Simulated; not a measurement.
# Ni2Bi4, r2SCAN: a self-consistent calculation at fixed positions

Program: an electronic-structure code (development build), plane waves with its own PAW datasets. The cell is strained, with displaced atoms. It was generated, and needn't be a real material.

## Input

Lengths are in Å, energies in eV and positions fractional. Keys for the starting density, mixing and convergence are left out.

```yaml
crystal:
  lattice:
    - [0.005103, 4.056417, -0.024702]
    - [6.443004, -2.020122, -0.096506]
    - [1.149653, 0.034406, -5.474312]
  atoms:
    - { symbol: Ni, position: [0.265687, 0.459638, 0.652059] }
    - { symbol: Ni, position: [0.751975, 0.55713, 0.316904] }
    - { symbol: Bi, position: [0.443246, 0.844027, 0.312214] }
    - { symbol: Bi, position: [0.549904, 0.17099, 0.668428] }
    - { symbol: Bi, position: [0.1939, 0.325115, 0.160219] }
    - { symbol: Bi, position: [0.840329, 0.672134, 0.789291] }
kpoints:
  mp_grid: { grid: [5, 3, 4], shift: [0.0, 0.5, 0.0] }
magnetization:
  spin_polarized: false
scf:
  occupations: { method: gaussian, width: 0.201 }
  lower_state_search: "off"
hamiltonian:
  pseudopotentials: { kind: paw }
  xc: r2scan
basis:
  ecutwfc: 500
```

## Result

- Free energy: -61334.2502 eV per cell, -10222.3750 eV per atom (its zero depends on the PAW datasets)
- Energy extrapolated to zero smearing: -61334.2246 eV per cell
- Valence electrons: 96
- k-points at the start of the run: 31
- Spin: not polarised

Electrons near each atom are the smooth valence density's integral over a sphere (radii in Å: Ni 1.38, Bi 1.40). The spheres may overlap, only waves up to 11 Å⁻¹ are summed, and the values aren't ionic charges.

| Atom | Electrons |
|---|---|
| Ni 1 | 17.79 |
| Ni 2 | 17.68 |
| Bi 3 | 12.86 |
| Bi 4 | 12.86 |
| Bi 5 | 12.84 |
| Bi 6 | 12.87 |

Long-wave Fourier components of the smooth valence density, as its integral over the cell times exp(-iG·r), in electrons:

| h k l | d, Å | Re | Im |
|---|---|---|---|
| 0 1 0 | 6.286 | -30.6 | 0.97 |
| 0 0 1 | 5.454 | -17.3 | -0.73 |
| 0 1 1 | 4.664 | 13.6 | -2.48 |
| 1 -1 0 | 3.860 | 6.76 | -2.41 |
| 1 0 0 | 3.860 | -11.2 | -1.27 |
| 0 1 -1 | 3.730 | -0.85 | -0.67 |
| 1 0 1 | 3.276 | 16.2 | 0.66 |
| 1 -1 -1 | 3.239 | 5.84 | 0.49 |
| 0 2 0 | 3.143 | 5.62 | -1.85 |
| 1 -1 1 | 3.070 | 3.18 | 0.00 |
| 1 0 -1 | 3.039 | 3.74 | -1.10 |
| 0 2 1 | 3.030 | -0.62 | 1.13 |
| 1 -2 0 | 2.915 | -29.2 | 1.30 |
| 1 1 0 | 2.914 | -25.2 | 2.35 |

This state isn't known to be the ground state.
